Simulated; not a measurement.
# Ba2Mg2F8, a composed functional: a self-consistent calculation at fixed positions

Program: an electronic-structure code (development build), plane waves with its own PAW datasets. The cell is strained, with displaced atoms. It was generated, and needn't be a real material.

## Input

Lengths are in Å, energies in eV and positions fractional. Keys for the starting density, mixing and convergence are left out.

```yaml
crystal:
  lattice:
    - [4.144744, 0.006045, -0.057]
    - [2.061745, -7.322511, 0.093621]
    - [0.080406, 0.097985, -5.77346]
  atoms:
    - { symbol: Ba, position: [0.822177, 0.313672, 0.46431] }
    - { symbol: Ba, position: [0.126415, 0.714449, 0.955676] }
    - { symbol: Mg, position: [0.456064, 0.147959, 0.990638] }
    - { symbol: Mg, position: [0.569953, 0.82219, 0.489559] }
    - { symbol: F, position: [0.265662, 0.40263, 0.195841] }
    - { symbol: F, position: [0.705308, 0.588446, 0.688524] }
    - { symbol: F, position: [0.359709, 0.339206, 0.719447] }
    - { symbol: F, position: [0.697071, 0.680189, 0.242482] }
    - { symbol: F, position: [0.470356, 0.05431, 0.343285] }
    - { symbol: F, position: [0.566624, 0.938072, 0.823249] }
    - { symbol: F, position: [0.903342, 0.157324, 0.005715] }
    - { symbol: F, position: [0.107365, 0.819958, 0.481987] }
kpoints:
  mp_grid: { grid: [5, 3, 3], shift: [0.0, 0.0, 0.0] }
magnetization:
  spin_polarized: false
scf:
  occupations: { method: fermi_dirac, width: 0.0941 }
  lower_state_search: "off"
hamiltonian:
  pseudopotentials: { kind: paw }
  xc: { exchange: { rpbe: 0.88, pbe: 0.12 }, correlation: pbe }
basis:
  ecutwfc: 420
```

## Result

- Free energy: -22270.5105 eV per cell, -1855.8759 eV per atom (its zero depends on the PAW datasets)
- Energy extrapolated to zero smearing: -22270.5105 eV per cell
- Valence electrons: 96
- k-points at the start of the run: 23
- Spin: not polarised

Electrons near each atom are the smooth valence density's integral over a sphere (radii in Å: Ba 1.40, Mg 1.40, F 0.96). The spheres may overlap, only waves up to 11 Å⁻¹ are summed, and the values aren't ionic charges.

| Atom | Electrons |
|---|---|
| Ba 1 | 7.45 |
| Ba 2 | 7.37 |
| Mg 3 | 9.87 |
| Mg 4 | 10.29 |
| F 5 | 6.73 |
| F 6 | 6.77 |
| F 7 | 6.75 |
| F 8 | 6.81 |
| F 9 | 6.76 |
| F 10 | 6.81 |
| F 11 | 6.75 |
| F 12 | 6.75 |

Long-wave Fourier components of the smooth valence density, as its integral over the cell times exp(-iG·r), in electrons:

| h k l | d, Å | Re | Im |
|---|---|---|---|
| 0 1 0 | 7.322 | 5.91 | 2.11 |
| 0 0 1 | 5.769 | -2.12 | -0.58 |
| 0 1 -1 | 4.608 | 4.16 | -12.3 |
| 0 1 1 | 4.460 | 2.29 | -13.8 |
| 1 0 0 | 3.989 | -18.8 | 4.09 |
| 1 1 0 | 3.985 | -18.2 | 2.89 |
| 0 2 0 | 3.661 | -13.5 | 0.70 |
| 1 0 1 | 3.337 | 0.61 | -8.87 |
| 1 1 1 | 3.306 | -0.91 | 15.3 |
| 1 1 -1 | 3.252 | 0.91 | 10.2 |
| 1 0 -1 | 3.228 | 4.72 | -2.64 |
| 1 -1 0 | 3.162 | -0.79 | -0.68 |
| 1 2 0 | 3.155 | 5.53 | -0.88 |
| 0 2 -1 | 3.139 | 6.52 | -22.0 |

This state isn't known to be the ground state.
